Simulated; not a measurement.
# Gd2N2, r2SCAN +U: a self-consistent calculation at fixed positions

Program: an electronic-structure code (development build), plane waves with its own PAW datasets. The cell is a known structure type with other elements put in, at an estimated volume. It was generated, and needn't be a real material.

## Input

Lengths are in Å, energies in eV and positions fractional. Keys for the starting density, mixing and convergence are left out.

```yaml
crystal:
  lattice:
    - [4.97829081, 2.48914541, 2.48914541]
    - [2.48914541, 4.97829081, 2.48914541]
    - [2.48914541, 2.48914541, 4.97829081]
  atoms:
    - { symbol: Gd, position: [0.0, 0.0, 0.0], spin: 7.0 }
    - { symbol: Gd, position: [0.5, 0.5, 0.5], spin: 7.0 }
    - { symbol: "N", position: [0.25, 0.25, 0.25] }
    - { symbol: "N", position: [0.75, 0.75, 0.75] }
kpoints:
  mp_grid: { grid: [6, 6, 6], shift: [0.5, 0.5, 0.5] }
magnetization:
  spin_polarized: true
scf:
  occupations: { method: gaussian, width: 0.033 }
hamiltonian:
  pseudopotentials: { kind: paw }
  xc: r2scan
  hubbard:
    projectors: all-electron-ortho-atomic
    sites: [{ species: Gd, l: f, u_eff: 3.66 }]
basis:
  ecutwfc: 500
```

## Result

- Free energy: -19468.9308 eV per cell, -4867.2327 eV per atom (its zero depends on the PAW datasets)
- Energy extrapolated to zero smearing: -19468.9307 eV per cell
- Valence electrons: 46
- k-points at the start of the run: 28
- Spin: collinear
- Total spin moment of the cell: about 14.0 μB

Electrons near each atom are the smooth valence density's integral over a sphere (radii in Å: Gd 1.40, N 1.02). The spheres may overlap, only waves up to 11 Å⁻¹ are summed, and the values aren't ionic charges. The spin moments are the program's own, from other spheres that don't overlap.

| Atom | Electrons | Spin moment, μB |
|---|---|---|
| Gd 1 | 15.80 | 6.96 |
| Gd 2 | 15.80 | 6.96 |
| N 3 | 4.85 | -0.16 |
| N 4 | 4.85 | -0.16 |

Long-wave Fourier components of the smooth valence density, as its integral over the cell times exp(-iG·r), in electrons:

| h k l | d, Å | Re | Im |
|---|---|---|---|
| 2 2 2 | 2.874 | 13.2 | 0.00 |
| 0 1 1 | 2.874 | 13.2 | 0.00 |
| 1 1 0 | 2.874 | 13.2 | 0.00 |
| 1 0 1 | 2.874 | 13.2 | 0.00 |
| 1 1 2 | 2.489 | 23.3 | 0.00 |
| 2 1 1 | 2.489 | 23.3 | 0.00 |
| 1 2 1 | 2.489 | 23.3 | 0.00 |
| 2 3 3 | 1.760 | 13.4 | 0.00 |
| 3 2 3 | 1.760 | 13.4 | 0.00 |
| 3 3 2 | 1.760 | 13.4 | 0.00 |
| 1 0 -1 | 1.760 | 13.4 | 0.00 |
| 0 1 -1 | 1.760 | 13.4 | 0.00 |
| 1 -1 0 | 1.760 | 13.4 | 0.00 |
| 3 3 4 | 1.501 | 5.29 | 0.00 |

This state isn't known to be the ground state.
